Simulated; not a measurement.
# Li4Zn2Sn2Se8, PBE: a self-consistent calculation at fixed positions

Program: an electronic-structure code (development build), plane waves with its own PAW datasets. The cell is a known structure type with other elements put in, at an estimated volume, with no exact symmetry. It was generated, and needn't be a real material.

## Input

Lengths are in Å, energies in eV and positions fractional. Keys for the starting density, mixing and convergence are left out.

```yaml
crystal:
  lattice:
    - [6.72382794, -0.00247346, 0.04804577]
    - [-0.00260194, 7.08082622, 0.06603574]
    - [0.05252126, 0.07818553, 8.31552549]
  atoms:
    - { symbol: Li, position: [0.378905, 0.151963, 0.350358] }
    - { symbol: Li, position: [0.881911, 0.835964, 0.858967] }
    - { symbol: Li, position: [0.370948, 0.669469, 0.09386] }
    - { symbol: Li, position: [0.875546, 0.328556, 0.589824] }
    - { symbol: Zn, position: [0.381989, 0.662406, 0.612239] }
    - { symbol: Zn, position: [0.863594, 0.321154, 0.123031] }
    - { symbol: Sn, position: [0.866298, 0.822852, 0.360271] }
    - { symbol: Sn, position: [0.366986, 0.177345, 0.873691] }
    - { symbol: Se, position: [0.488667, 0.811818, 0.37592] }
    - { symbol: Se, position: [0.989945, 0.176669, 0.86317] }
    - { symbol: Se, position: [0.492364, 0.34842, 0.606178] }
    - { symbol: Se, position: [0.989248, 0.648745, 0.104066] }
    - { symbol: Se, position: [0.491026, 0.83709, 0.8583] }
    - { symbol: Se, position: [0.983383, 0.175521, 0.356661] }
    - { symbol: Se, position: [0.005587, 0.671893, 0.606082] }
    - { symbol: Se, position: [0.4934, 0.333933, 0.106879] }
kpoints:
  mp_grid: { grid: [3, 3, 2], shift: [0.0, 0.0, 0.0] }
magnetization:
  spin_polarized: false
scf:
  occupations: { method: fermi_dirac, width: 0.0864 }
hamiltonian:
  pseudopotentials: { kind: paw }
  xc: pbe
basis:
  ecutwfc: 420
```

## Result

- Free energy: -63270.4095 eV per cell, -3954.4006 eV per atom (its zero depends on the PAW datasets)
- Energy extrapolated to zero smearing: -63270.4095 eV per cell
- Valence electrons: 192
- k-points at the start of the run: 10
- Spin: not polarised

Electrons near each atom are the smooth valence density's integral over a sphere (radii in Å: Li 1.40, Zn 1.40, Sn 1.40, Se 1.40). The spheres may overlap, only waves up to 11 Å⁻¹ are summed, and the values aren't ionic charges.

| Atom | Electrons |
|---|---|
| Li 1 | 2.74 |
| Li 2 | 2.79 |
| Li 3 | 2.83 |
| Li 4 | 2.85 |
| Zn 5 | 11.43 |
| Zn 6 | 11.36 |
| Sn 7 | 12.28 |
| Sn 8 | 12.33 |
| Se 9 | 15.15 |
| Se 10 | 15.08 |
| Se 11 | 15.08 |
| Se 12 | 15.06 |
| Se 13 | 15.09 |
| Se 14 | 15.12 |
| Se 15 | 15.11 |
| Se 16 | 15.16 |

Long-wave Fourier components of the smooth valence density, as the integral over the cell of the density times exp(-iG·r), in electrons:

| h k l | d, Å | Re | Im |
|---|---|---|---|
| 0 0 1 | 8.314 | -0.33 | -0.55 |
| 0 1 0 | 7.080 | -4.57 | -0.46 |
| 1 0 0 | 6.723 | -0.91 | 0.58 |
| 0 1 1 | 5.441 | 1.73 | -23.3 |
| 0 1 -1 | 5.341 | 1.53 | -25.7 |
| 1 0 1 | 5.263 | 21.0 | -17.4 |
| 1 0 -1 | 5.194 | -17.4 | 17.4 |
| 1 -1 0 | 4.878 | 0.34 | 2.90 |
| 1 1 0 | 4.873 | 1.90 | -1.27 |
| 1 1 1 | 4.246 | -10.9 | -6.44 |
| 1 -1 -1 | 4.213 | -7.84 | -10.5 |
| 1 -1 1 | 4.201 | -7.92 | -9.42 |
| 1 1 -1 | 4.163 | -10.2 | -5.47 |
| 0 0 2 | 4.157 | 5.42 | 1.54 |

This state isn't known to be the ground state.
